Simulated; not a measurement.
# Re2Co, PBEsol: a self-consistent calculation at fixed positions

Program: an electronic-structure code (development build), plane waves with its own PAW datasets. The cell is a crystal's, with a point defect. It was generated, and needn't be a real material.

## Input

Lengths are in Å, energies in eV and positions fractional. Keys for the starting density, mixing and convergence are left out.

```yaml
crystal:
  lattice:
    - [2.576866, -0.008816, -3.583277]
    - [-0.003103, 2.586578, 0.004173]
    - [2.577406, 0.002611, 3.583672]
  atoms:
    - { symbol: Re, position: [0.9984, 0.484795, 0.490826] }
    - { symbol: Re, position: [0.562519, 0.621036, 0.012316] }
    - { symbol: Co, position: [0.495778, 0.019959, 0.514515] }
kpoints:
  mp_grid: { grid: [4, 7, 4], shift: [0.5, 0.5, 0.0] }
magnetization:
  spin_polarized: false
scf:
  occupations: { method: fermi_dirac }
  lower_state_search: "off"
hamiltonian:
  pseudopotentials: { kind: paw }
  xc: pbesol
basis:
  ecutwfc: 420
```

## Result

- Free energy: -26564.7677 eV per cell, -8854.9226 eV per atom (its zero depends on the PAW datasets)
- Energy extrapolated to zero smearing: -26564.7145 eV per cell
- Valence electrons: 47
- k-points at the start of the run: 56
- Spin: not polarised

Electrons near each atom are the smooth valence density's integral over a sphere (radii in Å: Re 1.40, Co 1.39). The spheres may overlap, only waves up to 11 Å⁻¹ are summed, and the values aren't ionic charges.

| Atom | Electrons |
|---|---|
| Re 1 | 13.93 |
| Re 2 | 13.92 |
| Co 3 | 17.34 |

Long-wave Fourier components of the smooth valence density, as its integral over the cell times exp(-iG·r), in electrons:

| h k l | d, Å | Re | Im |
|---|---|---|---|
| 0 0 1 | 4.185 | -14.3 | -0.19 |
| 1 0 0 | 4.184 | -13.5 | 3.87 |
| 1 0 -1 | 3.583 | -5.25 | 5.09 |
| 0 1 0 | 2.587 | -0.21 | 2.61 |
| 1 0 1 | 2.577 | -1.28 | 1.82 |
| 1 -1 0 | 2.204 | -10.5 | 0.75 |
| 0 1 -1 | 2.200 | -9.08 | 3.79 |
| 0 1 1 | 2.200 | -8.31 | 7.06 |
| 1 1 0 | 2.196 | -13.4 | -4.49 |
| 1 0 -2 | 2.168 | -9.70 | -1.52 |
| 2 0 -1 | 2.167 | -11.2 | -4.80 |
| 1 -1 -1 | 2.100 | 19.0 | 3.79 |
| 1 1 -1 | 2.094 | 17.2 | -4.20 |
| 0 0 2 | 2.092 | 19.5 | -2.04 |

This state isn't known to be the ground state.
